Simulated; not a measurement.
# B2OK2Bi2, Hartree-Fock: a self-consistent calculation at fixed positions

Program: an electronic-structure code (development build), plane waves with its own PAW datasets. The cell is a known structure type with other elements put in, at an estimated volume. It was generated, and needn't be a real material.

## Input

Lengths are in Å, energies in eV and positions fractional. Keys for the starting density, mixing and convergence are left out.

```yaml
crystal:
  lattice:
    - [2.759708, 4.779952, 0.0]
    - [-2.759708, 4.779952, 0.0]
    - [0.0, 0.0, 7.440918]
  atoms:
    - { symbol: B, position: [0.0, 0.0, 0.28] }
    - { symbol: B, position: [0.0, 0.0, 0.72] }
    - { symbol: O, position: [0.0, 0.0, 0.5] }
    - { symbol: K, position: [0.3333, 0.3334, 0.5] }
    - { symbol: K, position: [0.6667, 0.6666, 0.5] }
    - { symbol: Bi, position: [0.3333, 0.3334, 0.0] }
    - { symbol: Bi, position: [0.6667, 0.6666, 0.0] }
kpoints:
  mp_grid: { grid: [2, 2, 1], shift: [0, 0, 0] }
magnetization:
  spin_polarized: false
scf:
  occupations: { method: fermi_dirac }
hamiltonian:
  pseudopotentials: { kind: paw }
  xc: hf
basis:
  ecutwfc: 420
```

## Result

The hybrid ran on the mesh above. Its free energy and density were then corrected to a 4×4×3 mesh, by adding the change that a PBE run showed between the two meshes.

- Free energy: -28420.6783 eV per cell, -4060.0969 eV per atom (its zero depends on the PAW datasets)
- Valence electrons: 60
- k-points at the start of the run: 3
- Spin: not polarised

Electrons near each atom are the smooth valence density's integral over a sphere (radii in Å: B 1.15, O 0.95, K 1.40, Bi 1.40). The spheres may overlap, only waves up to 11 Å⁻¹ are summed, and the values aren't ionic charges.

| Atom | Electrons |
|---|---|
| B 1 | 2.18 |
| B 2 | 2.18 |
| O 3 | 5.81 |
| K 4 | 7.81 |
| K 5 | 7.81 |
| Bi 6 | 12.79 |
| Bi 7 | 12.79 |

Long-wave Fourier components of the smooth valence density, as its integral over the cell times exp(-iG·r), in electrons:

| h k l | d, Å | Re | Im |
|---|---|---|---|
| 0 0 1 | 7.441 | 4.85 | 0.00 |
| 0 1 0 | 4.780 | -8.90 | 0.00 |
| 1 1 0 | 4.780 | -8.87 | 0.00 |
| 1 0 0 | 4.780 | -8.87 | 0.00 |
| 0 1 1 | 4.022 | -9.75 | 0.00 |
| 0 1 -1 | 4.022 | -9.75 | 0.00 |
| 1 1 1 | 4.022 | -9.75 | 0.00 |
| 1 1 -1 | 4.022 | -9.75 | 0.00 |
| 1 0 1 | 4.022 | -9.75 | 0.00 |
| 1 0 -1 | 4.022 | -9.75 | 0.00 |
| 0 0 2 | 3.720 | 32.5 | 0.00 |
| 0 1 2 | 2.936 | -9.82 | 0.00 |
| 0 1 -2 | 2.936 | -9.82 | 0.00 |
| 1 1 2 | 2.936 | -9.81 | 0.00 |

This state isn't known to be the ground state.
